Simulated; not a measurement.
# Co2Sb2S2, r2SCAN: a self-consistent calculation at fixed positions

Program: an electronic-structure code (development build), plane waves with its own PAW datasets. The cell is strained, with displaced atoms. It was generated, and needn't be a real material.

## Input

Lengths are in Å, energies in eV and positions fractional. Keys for the starting density, mixing and convergence are left out.

```yaml
crystal:
  lattice:
    - [5.027203, 0.026642, -0.003147]
    - [0.031994, 5.901561, -0.015854]
    - [-0.00233, -0.009775, 3.671537]
  atoms:
    - { symbol: Co, position: [0.304442, 0.975919, 0.993215] }
    - { symbol: Co, position: [0.71082, 0.493512, 0.501753] }
    - { symbol: Sb, position: [0.047611, 0.369263, 0.029032] }
    - { symbol: Sb, position: [0.94518, 0.858106, 0.527638] }
    - { symbol: S, position: [0.467474, 0.63505, 0.963921] }
    - { symbol: S, position: [0.50555, 0.138438, 0.458209] }
kpoints:
  mp_grid: { grid: [4, 3, 5], shift: [0.5, 0.0, 0.5] }
magnetization:
  spin_polarized: true
scf:
  occupations: { method: fermi_dirac }
hamiltonian:
  pseudopotentials: { kind: paw }
  xc: r2scan
basis:
  ecutwfc: 500
```

## Result

- Free energy: -25074.2967 eV per cell, -4179.0495 eV per atom (its zero depends on the PAW datasets)
- Energy extrapolated to zero smearing: -25074.2597 eV per cell
- Valence electrons: 76
- k-points at the start of the run: 30
- Spin: collinear
- Total spin moment of the cell: about 0.3 μB

Electrons near each atom are the smooth valence density's integral over a sphere (radii in Å: Co 1.39, Sb 1.40, S 1.32). The spheres may overlap, only waves up to 11 Å⁻¹ are summed, and the values aren't ionic charges. The spin moments are the program's own, from other spheres that don't overlap.

| Atom | Electrons | Spin moment, μB |
|---|---|---|
| Co 1 | 17.02 | 0.34 |
| Co 2 | 16.97 | 0.06 |
| Sb 3 | 13.08 | -0.01 |
| Sb 4 | 13.09 | -0.03 |
| S 5 | 5.48 | 0.00 |
| S 6 | 5.40 | 0.01 |

Long-wave Fourier components of the smooth valence density, as the integral over the cell of the density times exp(-iG·r), in electrons:

| h k l | d, Å | Re | Im |
|---|---|---|---|
| 0 1 0 | 5.901 | -0.91 | 2.23 |
| 1 0 0 | 5.027 | 5.26 | 0.21 |
| 1 1 0 | 3.847 | -3.71 | -22.0 |
| 1 -1 0 | 3.807 | -0.04 | -21.6 |
| 0 0 1 | 3.671 | -0.02 | 0.54 |
| 0 1 -1 | 3.125 | 13.8 | -8.69 |
| 0 1 1 | 3.110 | 6.91 | -5.44 |
| 1 0 -1 | 2.967 | -0.58 | -29.9 |
| 1 0 1 | 2.963 | -1.47 | -30.3 |
| 0 2 0 | 2.951 | 21.3 | 17.0 |
| 1 1 -1 | 2.662 | -11.3 | -16.6 |
| 1 1 1 | 2.650 | -12.7 | -11.8 |
| 1 -1 1 | 2.646 | -13.9 | 17.5 |
| 1 -1 -1 | 2.639 | -17.4 | 13.1 |

This state isn't known to be the ground state.
